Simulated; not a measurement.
# MnAgO2, PBE0: a self-consistent calculation at fixed positions

Program: an electronic-structure code (development build), plane waves with its own PAW datasets. The cell is a known structure type with other elements put in, at an estimated volume. It was generated, and needn't be a real material.

## Input

Lengths are in Å, energies in eV and positions fractional. Keys for the starting density, mixing and convergence are left out.

```yaml
crystal:
  lattice:
    - [3.02168626, 0.0, 0.0]
    - [-1.51084263, 2.61685806, 0.0]
    - [0.0, -1.74456868, 6.29560366]
  atoms:
    - { symbol: Mn, position: [0.5, 0.0, 0.5], spin: 4.5 }
    - { symbol: Ag, position: [0.0, 0.0, 0.0], spin: 0.0 }
    - { symbol: O, position: [0.1155, 0.231, 0.3465], spin: 0.0 }
    - { symbol: O, position: [0.8845, 0.769, 0.6535], spin: 0.0 }
kpoints:
  mp_grid: { grid: [7, 7, 3], shift: [0, 0, 0] }
magnetization:
  spin_polarized: true
scf:
  occupations: { method: fermi_dirac }
hamiltonian:
  pseudopotentials: { kind: paw }
  xc: pbe0
basis:
  ecutwfc: 420
```

## Result

- Free energy: -12625.5039 eV per cell, -3156.3760 eV per atom (its zero depends on the PAW datasets)
- Energy extrapolated to zero smearing: -12625.5037 eV per cell
- Valence electrons: 46
- k-points at the start of the run: 44
- Spin: collinear
- Total spin moment of the cell: about 4.0 μB

Electrons near each atom are the smooth valence density's integral over a sphere (radii in Å: Mn 1.40, Ag 1.40, O 0.95). The spheres may overlap, only waves up to 11 Å⁻¹ are summed, and the values aren't ionic charges. The spin moments are the program's own, from other spheres that don't overlap.

| Atom | Electrons | Spin moment, μB |
|---|---|---|
| Mn 1 | 15.01 | 3.41 |
| Ag 2 | 18.02 | 0.01 |
| O 3 | 5.75 | 0.04 |
| O 4 | 5.75 | 0.04 |

Long-wave Fourier components of the smooth valence density, as its integral over the cell times exp(-iG·r), in electrons:

| h k l | d, Å | Re | Im |
|---|---|---|---|
| 0 0 1 | 6.296 | -2.83 | 0.00 |
| 0 0 2 | 3.148 | 20.3 | 0.00 |
| 0 1 -1 | 2.592 | 7.99 | 0.00 |
| 1 0 0 | 2.592 | 7.97 | 0.00 |
| 1 -1 0 | 2.592 | 7.97 | 0.00 |
| 0 1 0 | 2.522 | 21.0 | 0.00 |
| 1 0 -1 | 2.522 | 21.0 | 0.00 |
| 1 -1 1 | 2.522 | 21.0 | 0.00 |
| 0 1 -2 | 2.289 | 11.4 | 0.00 |
| 1 0 1 | 2.289 | 11.5 | 0.00 |
| 1 -1 -1 | 2.289 | 11.5 | 0.00 |
| 0 1 1 | 2.151 | -4.74 | 0.00 |
| 1 0 -2 | 2.151 | -4.60 | 0.00 |
| 1 -1 2 | 2.151 | -4.60 | 0.00 |

This state isn't known to be the ground state.
